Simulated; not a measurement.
# Cl6Y2, a composed functional: a self-consistent calculation at fixed positions

Program: an electronic-structure code (development build), plane waves with its own PAW datasets. The cell is a slab in vacuum. It was generated, and needn't be a real material.

## Input

Lengths are in Å, energies in eV and positions fractional. Keys for the starting density, mixing and convergence are left out.

```yaml
crystal:
  lattice:
    - [6.566137, 0.0, 0.0]
    - [1.037731, 7.016764, 0.0]
    - [0.0, 0.0, 13.177007]
  atoms:
    - { symbol: Cl, position: [0.972154, 0.316905, 0.315235] }
    - { symbol: Cl, position: [0.344387, 0.121546, 0.124834] }
    - { symbol: "Y", position: [0.096731, 0.474521, 0.148839] }
    - { symbol: "Y", position: [0.210793, 0.954202, 0.288809] }
    - { symbol: Cl, position: [0.408107, 0.607342, 0.231906] }
    - { symbol: Cl, position: [0.797194, 0.384181, 0.041505] }
    - { symbol: Cl, position: [0.901857, 0.840743, 0.19945] }
    - { symbol: Cl, position: [0.531734, 0.050863, 0.396045] }
kpoints:
  mp_grid: { grid: [3, 3, 1], shift: [0.5, 0.5, 0.0] }
magnetization:
  spin_polarized: false
scf:
  occupations: { method: fermi_dirac }
  lower_state_search: "off"
hamiltonian:
  pseudopotentials: { kind: paw }
  xc: { exchange: pbe, correlation: vwn5 }
basis:
  ecutwfc: 420
```

## Result

- Free energy: -14390.9272 eV per cell, -1798.8659 eV per atom (its zero depends on the PAW datasets)
- Energy extrapolated to zero smearing: -14390.9272 eV per cell
- Valence electrons: 64
- k-points at the start of the run: 5
- Spin: not polarised

Electrons near each atom are the smooth valence density's integral over a sphere (radii in Å: Cl 1.28, Y 1.40). The spheres may overlap, only waves up to 11 Å⁻¹ are summed, and the values aren't ionic charges.

| Atom | Electrons |
|---|---|
| Cl 1 | 6.23 |
| Cl 2 | 6.23 |
| Y 3 | 8.71 |
| Y 4 | 8.69 |
| Cl 5 | 6.26 |
| Cl 6 | 6.20 |
| Cl 7 | 6.26 |
| Cl 8 | 6.18 |

Long-wave Fourier components of the smooth valence density, as its integral over the cell times exp(-iG·r), in electrons:

| h k l | d, Å | Re | Im |
|---|---|---|---|
| 0 0 1 | 13.177 | 9.76 | -48.3 |
| 0 1 0 | 7.017 | 1.54 | -6.15 |
| 0 0 2 | 6.588 | -18.6 | -8.10 |
| 1 0 0 | 6.495 | 7.31 | -9.85 |
| 0 1 1 | 6.193 | -11.8 | -5.23 |
| 0 1 -1 | 6.193 | -10.8 | 0.23 |
| 1 0 1 | 5.826 | -5.57 | -6.37 |
| 1 0 -1 | 5.826 | 18.4 | 7.59 |
| 1 1 0 | 5.158 | -7.41 | -7.46 |
| 0 1 2 | 4.803 | -1.96 | 2.39 |
| 0 1 -2 | 4.803 | -4.12 | -20.0 |
| 1 1 1 | 4.803 | -5.79 | 3.22 |
| 1 1 -1 | 4.803 | 2.85 | -4.73 |
| 1 0 2 | 4.625 | -9.35 | 6.48 |

This state isn't known to be the ground state.
